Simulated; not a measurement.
# Cl8Li4Mn2, BLYP +U: a self-consistent calculation at fixed positions

Program: an electronic-structure code (development build), plane waves with its own PAW datasets. The cell is a known structure type with other elements put in, at an estimated volume. It was generated, and needn't be a real material.

## Input

Lengths are in Å, energies in eV and positions fractional. Keys for the starting density, mixing and convergence are left out.

```yaml
crystal:
  lattice:
    - [0.0, 5.20306642, 5.20306642]
    - [5.20306642, 0.0, 5.20306642]
    - [5.20306642, 5.20306642, 0.0]
  atoms:
    - { symbol: Cl, position: [0.25286, 0.25286, 0.25286] }
    - { symbol: Cl, position: [0.25858, 0.74714, 0.74714] }
    - { symbol: Cl, position: [0.25286, 0.25286, 0.74142] }
    - { symbol: Cl, position: [0.74714, 0.25858, 0.74714] }
    - { symbol: Cl, position: [0.74142, 0.25286, 0.25286] }
    - { symbol: Cl, position: [0.74714, 0.74714, 0.74714] }
    - { symbol: Cl, position: [0.25286, 0.74142, 0.25286] }
    - { symbol: Cl, position: [0.74714, 0.74714, 0.25858] }
    - { symbol: Li, position: [0.5, 0.5, 0.5] }
    - { symbol: Li, position: [0.0, 0.5, 0.5] }
    - { symbol: Li, position: [0.5, 0.5, 0.0] }
    - { symbol: Li, position: [0.5, 0.0, 0.5] }
    - { symbol: Mn, position: [0.125, 0.125, 0.125], spin: 4.5 }
    - { symbol: Mn, position: [0.875, 0.875, 0.875], spin: 4.5 }
kpoints:
  mp_grid: { grid: [3, 3, 3], shift: [0.0, 0.0, 0.0] }
magnetization:
  spin_polarized: true
scf:
  occupations: { method: fermi_dirac }
  lower_state_search: full
hamiltonian:
  pseudopotentials: { kind: paw }
  xc: blyp
  hubbard:
    projectors: all-electron-ortho-atomic
    sites: [{ species: Mn, l: d, u_eff: 5.59 }]
basis:
  ecutwfc: 420
```

## Result

- Free energy: -17328.7144 eV per cell, -1237.7653 eV per atom (its zero depends on the PAW datasets)
- Energy extrapolated to zero smearing: -17328.7144 eV per cell
- Valence electrons: 98
- k-points at the start of the run: 14 (the crystal's symmetry wasn't imposed)
- Spin: collinear
- Total spin moment of the cell: about 0.0 μB

Electrons near each atom are the smooth valence density's integral over a sphere (radii in Å: Cl 1.28, Li 1.40, Mn 1.40). The spheres may overlap, only waves up to 11 Å⁻¹ are summed, and the values aren't ionic charges. The spin moments are the program's own, from other spheres that don't overlap.

| Atom | Electrons | Spin moment, μB |
|---|---|---|
| Cl 1 | 6.31 | -0.03 |
| Cl 2 | 6.31 | 0.03 |
| Cl 3 | 6.31 | -0.03 |
| Cl 4 | 6.31 | 0.03 |
| Cl 5 | 6.31 | -0.03 |
| Cl 6 | 6.31 | 0.03 |
| Cl 7 | 6.31 | -0.03 |
| Cl 8 | 6.31 | 0.03 |
| Li 9 | 2.62 | 0.00 |
| Li 10 | 2.62 | 0.00 |
| Li 11 | 2.62 | 0.00 |
| Li 12 | 2.62 | 0.00 |
| Mn 13 | 14.19 | -4.28 |
| Mn 14 | 14.19 | 4.28 |

Long-wave Fourier components of the smooth valence density, as its integral over the cell times exp(-iG·r), in electrons:

| h k l | d, Å | Re | Im |
|---|---|---|---|
| 0 0 1 | 6.008 | 12.6 | 0.00 |
| 0 1 0 | 6.008 | 12.6 | 0.00 |
| 1 0 0 | 6.008 | 12.6 | 0.00 |
| 1 1 1 | 6.008 | -12.6 | 0.00 |
| 0 1 -1 | 3.679 | 22.6 | 0.00 |
| 1 0 -1 | 3.679 | 22.6 | 0.00 |
| 1 1 2 | 3.679 | -22.6 | 0.00 |
| 1 2 1 | 3.679 | -22.6 | 0.00 |
| 1 -1 0 | 3.679 | 22.6 | 0.00 |
| 2 1 1 | 3.679 | -22.6 | 0.00 |
| 0 1 2 | 3.138 | -18.4 | 0.00 |
| 0 2 1 | 3.138 | -18.4 | 0.00 |
| 1 0 2 | 3.138 | -18.4 | 0.00 |
| 1 1 -1 | 3.138 | 18.4 | 0.00 |

This state isn't known to be the ground state.
